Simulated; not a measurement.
# Sm2Nb2S8, a composed functional: a self-consistent calculation at fixed positions

Program: an electronic-structure code (development build), plane waves with its own PAW datasets. The cell is a known structure type with other elements put in, at an estimated volume. It was generated, and needn't be a real material.

## Input

Lengths are in Å, energies in eV and positions fractional. Keys for the starting density, mixing and convergence are left out.

```yaml
crystal:
  lattice:
    - [-0.490677, 0.0, 5.996707]
    - [6.370126, 0.0, 0.0]
    - [2.939725, 6.56646, 2.998353]
  atoms:
    - { symbol: Sm, position: [0.87922, 0.12922, 0.24156] }
    - { symbol: Sm, position: [0.12078, 0.87078, 0.75844] }
    - { symbol: Nb, position: [0.35381, 0.60381, 0.29238] }
    - { symbol: Nb, position: [0.64619, 0.39619, 0.70762] }
    - { symbol: S, position: [0.48739, 0.29209, 0.43102] }
    - { symbol: S, position: [0.08159, 0.77689, 0.43102] }
    - { symbol: S, position: [0.51261, 0.70791, 0.56898] }
    - { symbol: S, position: [0.91841, 0.22311, 0.56898] }
    - { symbol: S, position: [0.79063, 0.44823, 0.91134] }
    - { symbol: S, position: [0.29803, 0.14043, 0.91134] }
    - { symbol: S, position: [0.20937, 0.55177, 0.08866] }
    - { symbol: S, position: [0.70197, 0.85957, 0.08866] }
kpoints:
  mp_grid: { grid: [4, 3, 3], shift: [0.5, 0.0, 0.0] }
magnetization:
  spin_polarized: false
scf:
  occupations: { method: fermi_dirac, width: 0.0637 }
  lower_state_search: "off"
hamiltonian:
  pseudopotentials: { kind: paw }
  xc:
    exchange: { pbe: { weight: 1.0, kappa: 0.979, mu: 0.1312 } }
    correlation: pbe
basis:
  ecutwfc: 420
```

## Result

- Free energy: -32354.6272 eV per cell, -2696.2189 eV per atom (its zero depends on the PAW datasets)
- Energy extrapolated to zero smearing: -32354.1431 eV per cell
- Valence electrons: 106
- k-points at the start of the run: 18
- Spin: not polarised

Electrons near each atom are the smooth valence density's integral over a sphere (radii in Å: Sm 1.40, Nb 1.40, S 1.32). The spheres may overlap, only waves up to 11 Å⁻¹ are summed, and the values aren't ionic charges.

| Atom | Electrons |
|---|---|
| Sm 1 | 13.69 |
| Sm 2 | 13.69 |
| Nb 3 | 11.97 |
| Nb 4 | 11.97 |
| S 5 | 5.49 |
| S 6 | 5.49 |
| S 7 | 5.49 |
| S 8 | 5.49 |
| S 9 | 5.52 |
| S 10 | 5.52 |
| S 11 | 5.52 |
| S 12 | 5.52 |

Long-wave Fourier components of the smooth valence density, as its integral over the cell times exp(-iG·r), in electrons:

| h k l | d, Å | Re | Im |
|---|---|---|---|
| 0 0 1 | 6.566 | -5.52 | 0.00 |
| 0 1 0 | 5.716 | -2.77 | 0.00 |
| 0 1 1 | 5.716 | 2.78 | 0.00 |
| 1 0 0 | 5.455 | 4.33 | 0.00 |
| 1 0 1 | 5.455 | 4.33 | 0.00 |
| 1 -1 -1 | 3.739 | -37.2 | 0.00 |
| 1 -1 1 | 3.739 | 37.2 | 0.00 |
| 0 1 2 | 3.604 | -3.93 | 0.00 |
| 0 1 -1 | 3.604 | 3.93 | 0.00 |
| 1 0 2 | 3.536 | 3.77 | 0.00 |
| 1 0 -1 | 3.536 | 3.77 | 0.00 |
| 1 1 0 | 3.534 | 34.7 | 0.00 |
| 1 1 2 | 3.534 | -34.7 | 0.00 |
| 0 0 2 | 3.283 | -18.4 | 0.00 |

This state isn't known to be the ground state.
